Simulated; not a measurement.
# Ba4OTl2, a composed functional: a self-consistent calculation at fixed positions

Program: an electronic-structure code (development build), plane waves with its own PAW datasets. The cell is a known structure type with other elements put in, then strained and with its atoms displaced. It was generated, and needn't be a real material.

## Input

Lengths are in Å, energies in eV and positions fractional. Keys for the starting density, mixing and convergence are left out.

```yaml
crystal:
  lattice:
    - [-0.066825, 5.256071, -0.067385]
    - [5.001325, -0.066825, 0.19581]
    - [2.123816, 2.71281, -8.378078]
  atoms:
    - { symbol: Ba, position: [0.340464, 0.312252, 0.327592] }
    - { symbol: Ba, position: [0.66639, 0.667903, 0.657836] }
    - { symbol: O, position: [0.48522, 0.500273, 0.998327] }
    - { symbol: Tl, position: [0.153153, 0.150368, 0.712809] }
    - { symbol: Tl, position: [0.884107, 0.881803, 0.264123] }
    - { symbol: Ba, position: [0.508449, 0.001987, 0.990181] }
    - { symbol: Ba, position: [0.000974, 0.494047, 0.999384] }
kpoints:
  mp_grid: { grid: [4, 4, 2], shift: [0.0, 0.5, 0.0] }
magnetization:
  spin_polarized: false
scf:
  occupations: { method: fermi_dirac }
  lower_state_search: "off"
hamiltonian:
  pseudopotentials: { kind: paw }
  xc: { exchange: { slater: 0.82, rpw86: 0.18 }, correlation: pbe }
basis:
  ecutwfc: 420
```

## Result

- Free energy: -45900.0706 eV per cell, -6557.1529 eV per atom (its zero depends on the PAW datasets)
- Energy extrapolated to zero smearing: -45899.9638 eV per cell
- Valence electrons: 72
- k-points at the start of the run: 16
- Spin: not polarised

Electrons near each atom are the smooth valence density's integral over a sphere (radii in Å: Ba 1.40, O 0.95, Tl 1.40). The spheres may overlap, only waves up to 11 Å⁻¹ are summed, and the values aren't ionic charges.

| Atom | Electrons |
|---|---|
| Ba 1 | 7.37 |
| Ba 2 | 7.36 |
| O 3 | 5.59 |
| Tl 4 | 11.37 |
| Tl 5 | 11.38 |
| Ba 6 | 7.49 |
| Ba 7 | 7.47 |

Long-wave Fourier components of the smooth valence density, as its integral over the cell times exp(-iG·r), in electrons:

| h k l | d, Å | Re | Im |
|---|---|---|---|
| 0 0 1 | 8.420 | 10.4 | -0.06 |
| 1 0 1 | 5.051 | 1.30 | -1.37 |
| 1 0 0 | 4.979 | 1.25 | -1.65 |
| 0 1 0 | 4.889 | 2.34 | -2.02 |
| 0 1 1 | 4.683 | 0.35 | -1.07 |
| 0 0 2 | 4.210 | -6.34 | -2.20 |
| 1 0 2 | 3.885 | -10.3 | -0.65 |
| 0 1 -1 | 3.885 | -9.74 | 2.23 |
| 1 0 -1 | 3.788 | -9.64 | 2.16 |
| 1 -1 0 | 3.662 | 21.4 | -0.16 |
| 0 1 2 | 3.590 | -10.3 | 0.95 |
| 1 1 1 | 3.574 | 20.9 | -1.24 |
| 1 -1 1 | 3.455 | -11.1 | 0.64 |
| 1 1 0 | 3.338 | -9.37 | 0.81 |

This state isn't known to be the ground state.
